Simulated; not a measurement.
# RbScSe2, PBE: a self-consistent calculation at fixed positions

Program: an electronic-structure code (development build), plane waves with its own PAW datasets. The cell is a known structure type with other elements put in, then strained and with its atoms displaced. It was generated, and needn't be a real material.

## Input

Lengths are in Å, energies in eV and positions fractional. Keys for the starting density, mixing and convergence are left out.

```yaml
crystal:
  lattice:
    - [1.921448, 3.182647, 0.184161]
    - [-1.996029, 3.225706, 0.069856]
    - [0.250254, -1.846929, 7.564952]
  atoms:
    - { symbol: Rb, position: [0.025056, 0.01208, 0.010524] }
    - { symbol: Sc, position: [0.480837, 0.484177, 0.496969] }
    - { symbol: Se, position: [0.256022, 0.199302, 0.686169] }
    - { symbol: Se, position: [0.811581, 0.752304, 0.304461] }
kpoints:
  mp_grid: { grid: [5, 5, 3], shift: [0.0, 0.0, 0.0] }
magnetization:
  spin_polarized: false
scf:
  occupations: { method: fermi_dirac }
  lower_state_search: "off"
hamiltonian:
  pseudopotentials: { kind: paw }
  xc: pbe
basis:
  ecutwfc: 420
```

## Result

- Free energy: -16346.8973 eV per cell, -4086.7243 eV per atom (its zero depends on the PAW datasets)
- Energy extrapolated to zero smearing: -16346.8971 eV per cell
- Valence electrons: 52
- k-points at the start of the run: 38
- Spin: not polarised

Electrons near each atom are the smooth valence density's integral over a sphere (radii in Å: Rb 1.40, Sc 1.40, Se 1.40). The spheres may overlap, only waves up to 11 Å⁻¹ are summed, and the values aren't ionic charges.

| Atom | Electrons |
|---|---|
| Rb 1 | 7.54 |
| Sc 2 | 9.73 |
| Se 3 | 15.25 |
| Se 4 | 15.25 |

Long-wave Fourier components of the smooth valence density, as its integral over the cell times exp(-iG·r), in electrons:

| h k l | d, Å | Re | Im |
|---|---|---|---|
| 0 0 1 | 7.622 | -13.0 | -1.02 |
| 0 0 2 | 3.811 | -5.72 | -1.51 |
| 0 1 0 | 3.335 | 1.75 | -0.44 |
| 1 0 0 | 3.307 | 1.86 | -2.42 |
| 0 1 -1 | 3.247 | -11.1 | -2.27 |
| 1 1 0 | 3.143 | -10.6 | 1.71 |
| 1 1 -1 | 3.132 | -1.32 | -2.12 |
| 1 0 -1 | 3.095 | -10.5 | 5.54 |
| 1 0 1 | 2.977 | 28.6 | -3.44 |
| 0 1 1 | 2.894 | 28.1 | 3.49 |
| 0 1 -2 | 2.730 | 8.99 | 0.88 |
| 1 1 1 | 2.722 | 11.2 | -2.88 |
| 1 1 -2 | 2.701 | 27.7 | -1.58 |
| 1 0 -2 | 2.567 | 7.98 | -3.40 |

This state isn't known to be the ground state.
